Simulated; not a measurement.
# Nb3Mn3Si3, PBE: a self-consistent calculation at fixed positions

Program: an electronic-structure code (development build), plane waves with its own PAW datasets. The cell is strained, with displaced atoms. It was generated, and needn't be a real material.

## Input

Lengths are in Å, energies in eV and positions fractional. Keys for the starting density, mixing and convergence are left out.

```yaml
crystal:
  lattice:
    - [6.675194, 0.084474, 0.150705]
    - [-3.26444, 5.369449, -0.007021]
    - [0.083456, 0.043694, 3.482532]
  atoms:
    - { symbol: Nb, position: [0.62306, 0.006883, 0.526374] }
    - { symbol: Nb, position: [0.432969, 0.431538, 0.498156] }
    - { symbol: Nb, position: [0.98925, 0.602317, 0.469788] }
    - { symbol: Mn, position: [0.268831, 0.012673, 0.982945] }
    - { symbol: Mn, position: [0.771582, 0.781401, 0.037514] }
    - { symbol: Mn, position: [0.009805, 0.262358, 0.006408] }
    - { symbol: Si, position: [0.338043, 0.669794, 0.009394] }
    - { symbol: Si, position: [0.658884, 0.311103, 0.993877] }
    - { symbol: Si, position: [0.034451, 0.053344, 0.438067] }
kpoints:
  mp_grid: { grid: [3, 4, 5], shift: [0.5, 0.5, 0.0] }
magnetization:
  spin_polarized: false
scf:
  occupations: { method: fermi_dirac }
  lower_state_search: "off"
hamiltonian:
  pseudopotentials: { kind: paw }
  xc: pbe
basis:
  ecutwfc: 420
```

## Result

- Free energy: -27264.3012 eV per cell, -3029.3668 eV per atom (its zero depends on the PAW datasets)
- Energy extrapolated to zero smearing: -27264.1654 eV per cell
- Valence electrons: 96
- k-points at the start of the run: 30
- Spin: not polarised

Electrons near each atom are the smooth valence density's integral over a sphere (radii in Å: Nb 1.40, Mn 1.40, Si 1.40). The spheres may overlap, only waves up to 11 Å⁻¹ are summed, and the values aren't ionic charges.

| Atom | Electrons |
|---|---|
| Nb 1 | 11.57 |
| Nb 2 | 11.49 |
| Nb 3 | 11.36 |
| Mn 4 | 14.96 |
| Mn 5 | 14.94 |
| Mn 6 | 15.21 |
| Si 7 | 3.94 |
| Si 8 | 4.04 |
| Si 9 | 4.42 |

Long-wave Fourier components of the smooth valence density, as its integral over the cell times exp(-iG·r), in electrons:

| h k l | d, Å | Re | Im |
|---|---|---|---|
| 1 0 0 | 5.742 | 6.66 | 2.31 |
| 1 -1 0 | 5.613 | 7.10 | 1.41 |
| 0 1 0 | 5.409 | 7.66 | -0.91 |
| 0 0 1 | 3.479 | 12.0 | -2.89 |
| 2 -1 0 | 3.334 | -17.1 | 7.77 |
| 1 1 0 | 3.206 | -16.5 | -3.66 |
| 1 -2 0 | 3.139 | -14.3 | -7.35 |
| 1 0 1 | 3.047 | 15.4 | -6.57 |
| 1 -1 1 | 2.992 | 10.8 | -2.37 |
| 0 1 1 | 2.959 | 17.1 | 0.60 |
| 1 -1 -1 | 2.923 | 10.2 | 3.39 |
| 1 0 -1 | 2.909 | 10.0 | 0.28 |
| 0 1 -1 | 2.894 | 11.4 | -4.24 |
| 2 0 0 | 2.871 | 1.30 | 2.68 |

This state isn't known to be the ground state.
